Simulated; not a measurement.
# Sb8Pd4Nd4, PBE: a self-consistent calculation at fixed positions

Program: an electronic-structure code (development build), plane waves with its own PAW datasets. The cell is strained, with displaced atoms. It was generated, and needn't be a real material.

## Input

Lengths are in Å, energies in eV and positions fractional. Keys for the starting density, mixing and convergence are left out.

```yaml
crystal:
  lattice:
    - [8.910071, 0.000256, -0.00016]
    - [0.000128, 4.45537, -0.000131]
    - [4.45486, -0.000157, 9.735982]
  atoms:
    - { symbol: Sb, position: [0.105445, 0.25003, 0.497233] }
    - { symbol: Sb, position: [0.620592, 0.30353, 0.490193] }
    - { symbol: Sb, position: [0.396736, 0.760829, 0.474101] }
    - { symbol: Sb, position: [0.895844, 0.725182, 0.510702] }
    - { symbol: Pd, position: [0.409672, 0.152134, 0.979441] }
    - { symbol: Pd, position: [0.888179, 0.247294, 0.006832] }
    - { symbol: Pd, position: [0.136561, 0.735095, 0.009835] }
    - { symbol: Pd, position: [0.638429, 0.770159, 0.983644] }
    - { symbol: Nd, position: [0.481656, 0.219734, 0.263684] }
    - { symbol: Nd, position: [0.99312, 0.201701, 0.266486] }
    - { symbol: Nd, position: [0.000771, 0.758836, 0.736171] }
    - { symbol: Nd, position: [0.540053, 0.702277, 0.724637] }
    - { symbol: Sb, position: [0.283734, 0.286945, 0.662974] }
    - { symbol: Sb, position: [0.82082, 0.250699, 0.621265] }
    - { symbol: Sb, position: [0.15105, 0.704792, 0.352465] }
    - { symbol: Sb, position: [0.716856, 0.802083, 0.33701] }
kpoints:
  mp_grid: { grid: [3, 4, 2], shift: [0.0, 0.0, 0.0] }
magnetization:
  spin_polarized: false
scf:
  occupations: { method: fermi_dirac }
  lower_state_search: "off"
hamiltonian:
  pseudopotentials: { kind: paw }
  xc: pbe
basis:
  ecutwfc: 420
```

## Result

- Free energy: -109069.7181 eV per cell, -6816.8574 eV per atom (its zero depends on the PAW datasets)
- Energy extrapolated to zero smearing: -109068.5688 eV per cell
- Valence electrons: 248
- k-points at the start of the run: 14
- Spin: not polarised

Electrons near each atom are the smooth valence density's integral over a sphere (radii in Å: Sb 1.40, Pd 1.40, Nd 1.40). The spheres may overlap, only waves up to 11 Å⁻¹ are summed, and the values aren't ionic charges.

| Atom | Electrons |
|---|---|
| Sb 1 | 13.88 |
| Sb 2 | 13.59 |
| Sb 3 | 13.47 |
| Sb 4 | 14.19 |
| Pd 5 | 17.02 |
| Pd 6 | 16.95 |
| Pd 7 | 16.95 |
| Pd 8 | 17.02 |
| Nd 9 | 11.61 |
| Nd 10 | 11.73 |
| Nd 11 | 11.63 |
| Nd 12 | 11.63 |
| Sb 13 | 13.26 |
| Sb 14 | 13.91 |
| Sb 15 | 13.86 |
| Sb 16 | 13.46 |

Long-wave Fourier components of the smooth valence density, as its integral over the cell times exp(-iG·r), in electrons:

| h k l | d, Å | Re | Im |
|---|---|---|---|
| 0 0 1 | 9.736 | -26.3 | -1.91 |
| 1 0 0 | 8.102 | 8.27 | 6.39 |
| 1 0 1 | 8.102 | -7.78 | -5.03 |
| 1 0 -1 | 5.246 | -6.59 | 1.47 |
| 1 0 2 | 5.246 | 2.42 | -4.83 |
| 0 0 2 | 4.868 | 53.6 | 6.39 |
| 0 1 0 | 4.455 | 4.57 | 2.39 |
| 2 0 1 | 4.455 | -6.68 | -2.96 |
| 0 1 -1 | 4.051 | 14.6 | 11.4 |
| 0 1 1 | 4.051 | 14.7 | -4.58 |
| 2 0 0 | 4.051 | 16.8 | -5.00 |
| 2 0 2 | 4.051 | 12.3 | 7.12 |
| 1 1 0 | 3.904 | -7.36 | 1.98 |
| 1 1 1 | 3.904 | -1.48 | -4.64 |

This state isn't known to be the ground state.
